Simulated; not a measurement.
# OsAl, LDA: a self-consistent calculation at fixed positions

Program: an electronic-structure code (development build), plane waves with its own PAW datasets. The cell is a known structure type with other elements put in, at an estimated volume. It was generated, and needn't be a real material.

## Input

Lengths are in Å, energies in eV and positions fractional. Keys for the starting density, mixing and convergence are left out.

```yaml
crystal:
  lattice:
    - [0.0, 2.1323429, 2.1323429]
    - [2.1323429, 0.0, 2.1323429]
    - [2.1323429, 2.1323429, 0.0]
  atoms:
    - { symbol: Os, position: [0.5, 0.5, 0.5], spin: 2, spin_axis: [1.0, 0.0, 0.0] }
    - { symbol: Al, position: [0.0, 0.0, 0.0] }
kpoints:
  mp_grid: { grid: [7, 7, 7], shift: [0.0, 0.0, 0.0] }
magnetization:
  noncollinear: true
  spin_orbit: false
  spin_spiral: { q: [0.459, -0.013, 0.014] }
scf:
  occupations: { method: fermi_dirac }
hamiltonian:
  pseudopotentials: { kind: paw }
  xc: lda
basis:
  ecutwfc: 420
```

## Result

- Free energy: -11624.9966 eV per cell, -5812.4983 eV per atom (its zero depends on the PAW datasets)
- Energy extrapolated to zero smearing: -11624.9751 eV per cell
- Valence electrons: 19
- k-points at the start of the run: 172
- Spin: spinor wavefunctions, with every site's spin moment under 0.01 μB

Electrons near each atom are the smooth valence density's integral over a sphere (radii in Å: Os 1.40, Al 1.40). The spheres may overlap, only waves up to 11 Å⁻¹ are summed, and the values aren't ionic charges.

| Atom | Electrons |
|---|---|
| Os 1 | 16.36 |
| Al 2 | 5.67 |

Long-wave Fourier components of the smooth valence density, as its integral over the cell times exp(-iG·r), in electrons:

| h k l | d, Å | Re | Im |
|---|---|---|---|
| 0 0 1 | 2.462 | -7.12 | 0.00 |
| 0 1 0 | 2.462 | -7.11 | 0.00 |
| 1 0 0 | 2.462 | -7.13 | 0.00 |
| 1 1 1 | 2.462 | -7.12 | 0.00 |
| 0 1 1 | 2.132 | 5.78 | 0.00 |
| 1 0 1 | 2.132 | 5.78 | 0.00 |
| 1 1 0 | 2.132 | 5.78 | 0.00 |
| 0 1 -1 | 1.508 | 2.40 | 0.00 |
| 1 0 -1 | 1.508 | 2.40 | 0.00 |
| 1 1 2 | 1.508 | 2.40 | 0.00 |
| 1 -1 0 | 1.508 | 2.40 | 0.00 |
| 1 2 1 | 1.508 | 2.40 | 0.00 |
| 2 1 1 | 1.508 | 2.40 | 0.00 |
| 0 1 2 | 1.286 | -1.57 | 0.00 |

This state isn't known to be the ground state.
